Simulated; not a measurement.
# C10Hf10, PBE: a self-consistent calculation at fixed positions

Program: an electronic-structure code (development build), plane waves with its own PAW datasets. The cell is a slab in vacuum. It was generated, and needn't be a real material.

## Input

Lengths are in Å, energies in eV and positions fractional. Keys for the starting density, mixing and convergence are left out.

```yaml
crystal:
  lattice:
    - [3.162935, 0.0, 0.0]
    - [0.003723, 3.231368, 0.0]
    - [0.0, 0.0, 30.963469]
  atoms:
    - { symbol: C, position: [0.779237, 0.241827, 0.038139] }
    - { symbol: C, position: [0.255516, 0.758944, 0.1076] }
    - { symbol: C, position: [0.764736, 0.280272, 0.186588] }
    - { symbol: C, position: [0.255996, 0.774631, 0.258509] }
    - { symbol: C, position: [0.763558, 0.259609, 0.333495] }
    - { symbol: C, position: [0.259024, 0.77232, 0.404886] }
    - { symbol: C, position: [0.781776, 0.272307, 0.483609] }
    - { symbol: C, position: [0.239009, 0.790217, 0.552325] }
    - { symbol: C, position: [0.717026, 0.288127, 0.629581] }
    - { symbol: C, position: [0.267369, 0.771691, 0.698426] }
    - { symbol: Hf, position: [0.247721, 0.767171, 0.039862] }
    - { symbol: Hf, position: [0.757373, 0.218171, 0.110459] }
    - { symbol: Hf, position: [0.247922, 0.748671, 0.18408] }
    - { symbol: Hf, position: [0.745453, 0.22126, 0.258508] }
    - { symbol: Hf, position: [0.250758, 0.729402, 0.330595] }
    - { symbol: Hf, position: [0.774583, 0.257331, 0.404515] }
    - { symbol: Hf, position: [0.257532, 0.765605, 0.4821] }
    - { symbol: Hf, position: [0.759506, 0.279891, 0.551153] }
    - { symbol: Hf, position: [0.242013, 0.737062, 0.624395] }
    - { symbol: Hf, position: [0.773045, 0.273206, 0.702936] }
kpoints:
  mp_grid: { grid: [6, 6, 1], shift: [0.5, 0.5, 0.0] }
magnetization:
  spin_polarized: false
scf:
  occupations: { method: fermi_dirac }
  lower_state_search: "off"
hamiltonian:
  pseudopotentials: { kind: paw }
  xc: pbe
basis:
  ecutwfc: 420
```

## Result

- Free energy: -159736.5901 eV per cell, -7986.8295 eV per atom (its zero depends on the PAW datasets)
- Energy extrapolated to zero smearing: -159736.5514 eV per cell
- Valence electrons: 300
- k-points at the start of the run: 18
- Spin: not polarised

Electrons near each atom are the smooth valence density's integral over a sphere (radii in Å: C 1.06, Hf 1.40). The spheres may overlap, only waves up to 11 Å⁻¹ are summed, and the values aren't ionic charges.

| Atom | Electrons |
|---|---|
| C 1 | 3.92 |
| C 2 | 4.10 |
| C 3 | 4.01 |
| C 4 | 4.05 |
| C 5 | 4.04 |
| C 6 | 3.97 |
| C 7 | 4.06 |
| C 8 | 4.08 |
| C 9 | 3.99 |
| C 10 | 3.88 |
| Hf 11 | 24.47 |
| Hf 12 | 24.52 |
| Hf 13 | 24.47 |
| Hf 14 | 24.55 |
| Hf 15 | 24.53 |
| Hf 16 | 24.47 |
| Hf 17 | 24.53 |
| Hf 18 | 24.61 |
| Hf 19 | 24.52 |
| Hf 20 | 24.26 |

Long-wave Fourier components of the smooth valence density, as its integral over the cell times exp(-iG·r), in electrons:

| h k l | d, Å | Re | Im |
|---|---|---|---|
| 0 0 1 | 30.963 | -64.8 | -70.7 |
| 0 0 2 | 15.482 | 5.23 | -66.3 |
| 0 0 3 | 10.321 | 19.3 | -17.0 |
| 0 0 4 | 7.741 | -3.57 | -6.60 |
| 0 0 5 | 6.193 | -18.5 | -16.5 |
| 0 0 6 | 5.161 | 3.45 | -28.4 |
| 0 0 7 | 4.423 | 5.57 | -4.86 |
| 0 0 8 | 3.870 | -5.27 | -1.91 |
| 0 0 9 | 3.440 | -21.2 | -14.4 |
| 0 1 0 | 3.231 | 0.23 | 0.82 |
| 0 1 1 | 3.214 | 17.5 | -0.07 |
| 0 1 -1 | 3.214 | 1.39 | 16.5 |
| 0 1 2 | 3.163 | 3.21 | 16.1 |
| 0 1 -2 | 3.163 | -0.12 | 18.3 |

This state isn't known to be the ground state.
